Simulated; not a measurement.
# O6Ba2YAs, r2SCAN with spin-orbit coupling: a self-consistent calculation at fixed positions

Program: an electronic-structure code (development build), plane waves with its own PAW datasets. The cell is a known structure type with other elements put in, then strained and with its atoms displaced. It was generated, and needn't be a real material.

## Input

Lengths are in Å, energies in eV and positions fractional. Keys for the starting density, mixing and convergence are left out.

```yaml
crystal:
  lattice:
    - [0.084851, 4.260432, 4.192786]
    - [4.250272, 0.040477, 4.237159]
    - [4.202456, 4.25699, 0.088293]
  atoms:
    - { symbol: O, position: [0.737429, 0.263652, 0.258625] }
    - { symbol: O, position: [0.269268, 0.749923, 0.266958] }
    - { symbol: O, position: [0.266818, 0.736883, 0.733151] }
    - { symbol: O, position: [0.711616, 0.282236, 0.726576] }
    - { symbol: O, position: [0.278832, 0.263849, 0.730652] }
    - { symbol: O, position: [0.736899, 0.731336, 0.273384] }
    - { symbol: Ba, position: [0.257615, 0.250984, 0.254668] }
    - { symbol: Ba, position: [0.741089, 0.734823, 0.755739] }
    - { symbol: "Y", position: [0.991045, 0.019202, 0.997016] }
    - { symbol: As, position: [0.480867, 0.534445, 0.472521] }
kpoints:
  mp_grid: { grid: [4, 4, 4], shift: [0.0, 0.5, 0.0] }
magnetization:
  noncollinear: true
  spin_orbit: true
scf:
  occupations: { method: fermi_dirac }
hamiltonian:
  pseudopotentials: { kind: paw_fr }
  xc: r2scan
basis:
  ecutwfc: 500
```

## Result

- Free energy: -24041.6628 eV per cell, -2404.1663 eV per atom (its zero depends on the PAW datasets)
- Energy extrapolated to zero smearing: -24041.6628 eV per cell
- Valence electrons: 82
- k-points at the start of the run: 32
- Spin: spinor wavefunctions, with every site's spin moment under 0.01 μB

Electrons near each atom are the smooth valence density's integral over a sphere (radii in Å: O 0.95, Ba 1.40, Y 1.40, As 1.40). The spheres may overlap, only waves up to 11 Å⁻¹ are summed, and the values aren't ionic charges.

| Atom | Electrons |
|---|---|
| O 1 | 5.70 |
| O 2 | 5.79 |
| O 3 | 5.70 |
| O 4 | 5.65 |
| O 5 | 5.69 |
| O 6 | 5.71 |
| Ba 7 | 7.35 |
| Ba 8 | 7.35 |
| Y 9 | 9.07 |
| As 10 | 15.10 |

Long-wave Fourier components of the smooth valence density, as its integral over the cell times exp(-iG·r), in electrons:

| h k l | d, Å | Re | Im |
|---|---|---|---|
| 1 1 1 | 4.929 | -7.32 | -1.09 |
| 0 1 0 | 4.867 | -8.02 | 1.65 |
| 1 0 0 | 4.797 | -9.46 | -0.99 |
| 0 0 1 | 4.792 | -7.97 | -1.85 |
| 1 0 1 | 4.238 | 18.4 | 2.87 |
| 0 1 1 | 4.182 | 18.3 | -2.44 |
| 1 1 0 | 4.169 | 18.5 | -2.33 |
| 1 2 1 | 3.001 | 12.6 | -2.74 |
| 1 1 2 | 2.990 | 12.8 | 1.27 |
| 2 1 1 | 2.987 | 13.3 | 2.59 |
| 1 -1 0 | 2.964 | 12.4 | 1.99 |
| 0 1 -1 | 2.957 | 12.2 | -3.31 |
| 1 0 -1 | 2.907 | 12.5 | 0.95 |
| 2 1 2 | 2.570 | -1.81 | -2.73 |

This state isn't known to be the ground state.
